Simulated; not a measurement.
# MnO3Ca2, PBEsol: a self-consistent calculation at fixed positions

Program: an electronic-structure code (development build), plane waves with its own PAW datasets. The cell is a known structure type with other elements put in, at an estimated volume. It was generated, and needn't be a real material.

## Input

Lengths are in Å, energies in eV and positions fractional. Keys for the starting density, mixing and convergence are left out.

```yaml
crystal:
  lattice:
    - [2.433631, 2.29483, 0.0]
    - [2.433631, -2.29483, 0.0]
    - [1.545967, 0.0, -10.808435]
  atoms:
    - { symbol: Mn, position: [0.702, 0.702, 0.495], spin: 4.5 }
    - { symbol: O, position: [0.183, 0.183, 0.503] }
    - { symbol: O, position: [0.837, 0.837, 0.323] }
    - { symbol: Ca, position: [0.312, 0.312, 0.273] }
    - { symbol: Ca, position: [0.182, 0.182, 0.719] }
    - { symbol: O, position: [0.718, 0.718, 0.662] }
kpoints:
  mp_grid: { grid: [5, 5, 2], shift: [0.0, 0.0, 0.0] }
magnetization:
  spin_polarized: true
scf:
  occupations: { method: fermi_dirac }
hamiltonian:
  pseudopotentials: { kind: paw }
  xc: pbesol
basis:
  ecutwfc: 420
```

## Result

- Free energy: -9143.4500 eV per cell, -1523.9083 eV per atom (its zero depends on the PAW datasets)
- Energy extrapolated to zero smearing: -9143.4287 eV per cell
- Valence electrons: 53
- k-points at the start of the run: 18
- Spin: collinear
- Total spin moment of the cell: about 4.4 μB

Electrons near each atom are the smooth valence density's integral over a sphere (radii in Å: Mn 1.40, O 0.95, Ca 1.40). The spheres may overlap, only waves up to 11 Å⁻¹ are summed, and the values aren't ionic charges. The spin moments are the program's own, from other spheres that don't overlap.

| Atom | Electrons | Spin moment, μB |
|---|---|---|
| Mn 1 | 14.67 | 3.29 |
| O 2 | 5.55 | 0.10 |
| O 3 | 5.67 | 0.04 |
| Ca 4 | 8.55 | 0.01 |
| Ca 5 | 8.55 | 0.01 |
| O 6 | 5.68 | 0.04 |

Long-wave Fourier components of the smooth valence density, as its integral over the cell times exp(-iG·r), in electrons:

| h k l | d, Å | Re | Im |
|---|---|---|---|
| 0 0 1 | 10.808 | -29.3 | -0.69 |
| 0 0 2 | 5.404 | -2.19 | -0.70 |
| 0 0 3 | 3.603 | 0.33 | 1.15 |
| 0 1 0 | 3.323 | 0.50 | 3.70 |
| 1 0 0 | 3.323 | 0.50 | 3.70 |
| 0 1 1 | 3.267 | 0.45 | -6.52 |
| 1 0 1 | 3.267 | 0.45 | -6.52 |
| 0 1 -1 | 3.093 | 0.54 | -9.69 |
| 1 0 -1 | 3.093 | 0.54 | -9.69 |
| 0 1 2 | 2.963 | -2.66 | 11.8 |
| 1 0 2 | 2.963 | -2.66 | 11.8 |
| 0 1 -2 | 2.715 | -1.91 | 9.39 |
| 1 0 -2 | 2.715 | -1.91 | 9.39 |
| 0 0 4 | 2.702 | 18.2 | 1.04 |

This state isn't known to be the ground state.
